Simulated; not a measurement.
# Zn2Th, revPBE: a self-consistent calculation at fixed positions

Program: an electronic-structure code (development build), plane waves with its own PAW datasets. The cell matches entry 2310352 of the Crystallography Open Database, at 0.996 times its volume per atom.

## Input

Lengths are in Å, energies in eV and positions fractional. Keys for the starting density, mixing and convergence are left out.

```yaml
crystal:
  lattice:
    - [4.49102837, 0.0, 0.0]
    - [-2.24551419, 3.88934841, 0.0]
    - [0.0, 0.0, 3.71306282]
  atoms:
    - { symbol: Zn, position: [0.3333, 0.6667, 0.5] }
    - { symbol: Zn, position: [0.6666, 0.3333, 0.5] }
    - { symbol: Th, position: [0.0, 0.0, 0.0] }
kpoints:
  mp_grid: { grid: [5, 5, 5], shift: [0.0, 0.0, 0.5] }
magnetization:
  spin_polarized: false
scf:
  occupations: { method: fermi_dirac }
  lower_state_search: "off"
hamiltonian:
  pseudopotentials: { kind: paw }
  xc: revpbe
basis:
  ecutwfc: 420
```

## Result

- Free energy: -19893.2350 eV per cell, -6631.0783 eV per atom (its zero depends on the PAW datasets)
- Energy extrapolated to zero smearing: -19893.1795 eV per cell
- Valence electrons: 36
- k-points at the start of the run: 27
- Spin: not polarised

Electrons near each atom are the smooth valence density's integral over a sphere (radii in Å: Zn 1.40, Th 1.40). The spheres may overlap, only waves up to 11 Å⁻¹ are summed, and the values aren't ionic charges.

| Atom | Electrons |
|---|---|
| Zn 1 | 11.39 |
| Zn 2 | 11.39 |
| Th 3 | 8.55 |

Long-wave Fourier components of the smooth valence density, as its integral over the cell times exp(-iG·r), in electrons:

| h k l | d, Å | Re | Im |
|---|---|---|---|
| 0 1 0 | 3.889 | -3.73 | 0.00 |
| 1 0 0 | 3.889 | -3.73 | 0.00 |
| 1 -1 0 | 3.889 | -3.73 | 0.00 |
| 0 0 1 | 3.713 | -13.3 | 0.00 |
| 0 1 1 | 2.686 | 10.8 | 0.00 |
| 0 1 -1 | 2.686 | 10.8 | 0.00 |
| 1 0 1 | 2.686 | 10.8 | 0.00 |
| 1 0 -1 | 2.686 | 10.8 | 0.00 |
| 1 -1 1 | 2.686 | 10.8 | 0.00 |
| 1 -1 -1 | 2.686 | 10.8 | 0.00 |
| 1 1 0 | 2.245 | 15.6 | 0.00 |
| 1 -2 0 | 2.245 | 15.6 | 0.00 |
| 2 -1 0 | 2.245 | 15.6 | 0.01 |
| 0 2 0 | 1.945 | -5.21 | 0.00 |

This state isn't known to be the ground state.
